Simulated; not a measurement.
# N2OH4, a composed functional: a self-consistent calculation at fixed positions

Program: an electronic-structure code (development build), plane waves with its own PAW datasets. The system is an isolated atom, molecule or cluster in a periodic box.

## Input

Lengths are in Å, energies in eV and positions fractional. Keys for the starting density, mixing and convergence are left out.

```yaml
crystal:
  lattice:
    - [9.597743, 0.0, 0.0]
    - [0.0, 9.676149, 0.0]
    - [0.0, 0.0, 10.863588]
  atoms:
    - { symbol: "N", position: [0.580992028, 0.462294296, 0.424703426], spin: 0.3333 }
    - { symbol: "N", position: [0.476940493, 0.501883267, 0.508905727], spin: 0.3333 }
    - { symbol: O, position: [0.52779974, 0.618099591, 0.572706688], spin: 0.3333 }
    - { symbol: H, position: [0.549764945, 0.381900409, 0.374633736] }
    - { symbol: H, position: [0.601353093, 0.542196209, 0.364197545] }
    - { symbol: H, position: [0.398646907, 0.54485318, 0.452828084] }
    - { symbol: H, position: [0.586335446, 0.568086853, 0.635802455] }
kpoints:
  mp_grid: { grid: [1, 1, 1], shift: [0, 0, 0] }
magnetization:
  spin_polarized: true
scf:
  occupations: { method: cold, width: 0.0257 }
hamiltonian:
  pseudopotentials: { kind: paw }
  xc: { exchange: pbe, correlation: pbe, exx: { coeff: 0.412 } }
basis:
  ecutwfc: 420
total_charge: -1
```

## Result

- Free energy: -1397.8863 eV per cell, -199.6980 eV per atom (its zero depends on the PAW datasets)
- Valence electrons: 21
- k-points at the start of the run: 1
- Spin: collinear, with every site's spin moment under 0.01 μB

Electrons near each atom are the smooth valence density's integral over a sphere (radii in Å: N 1.02, O 0.95, H 0.66). The spheres may overlap, only waves up to 11 Å⁻¹ are summed, and the values aren't ionic charges.

| Atom | Electrons |
|---|---|
| N 1 | 5.58 |
| N 2 | 5.57 |
| O 3 | 5.95 |
| H 4 | 1.01 |
| H 5 | 0.95 |
| H 6 | 0.93 |
| H 7 | 0.96 |

Long-wave Fourier components of the smooth valence density, as its integral over the cell times exp(-iG·r), in electrons:

| h k l | d, Å | Re | Im |
|---|---|---|---|
| 0 0 1 | 10.864 | -17.2 | -0.29 |
| 0 1 0 | 9.676 | -17.1 | 3.12 |
| 1 0 0 | 9.598 | -17.9 | 3.44 |
| 0 1 1 | 7.226 | 12.2 | -2.04 |
| 0 1 -1 | 7.226 | 17.5 | -3.39 |
| 1 0 1 | 7.193 | 16.4 | -2.87 |
| 1 0 -1 | 7.193 | 14.7 | -2.46 |
| 1 1 0 | 6.814 | 15.1 | -5.90 |
| 1 -1 0 | 6.814 | 15.3 | 0.15 |
| 1 1 1 | 5.773 | -11.6 | 3.87 |
| 1 1 -1 | 5.773 | -14.8 | 5.85 |
| 1 -1 1 | 5.773 | -16.7 | -0.03 |
| 1 -1 -1 | 5.773 | -10.0 | -0.86 |
| 0 0 2 | 5.432 | 11.1 | -0.12 |

This state isn't known to be the ground state.
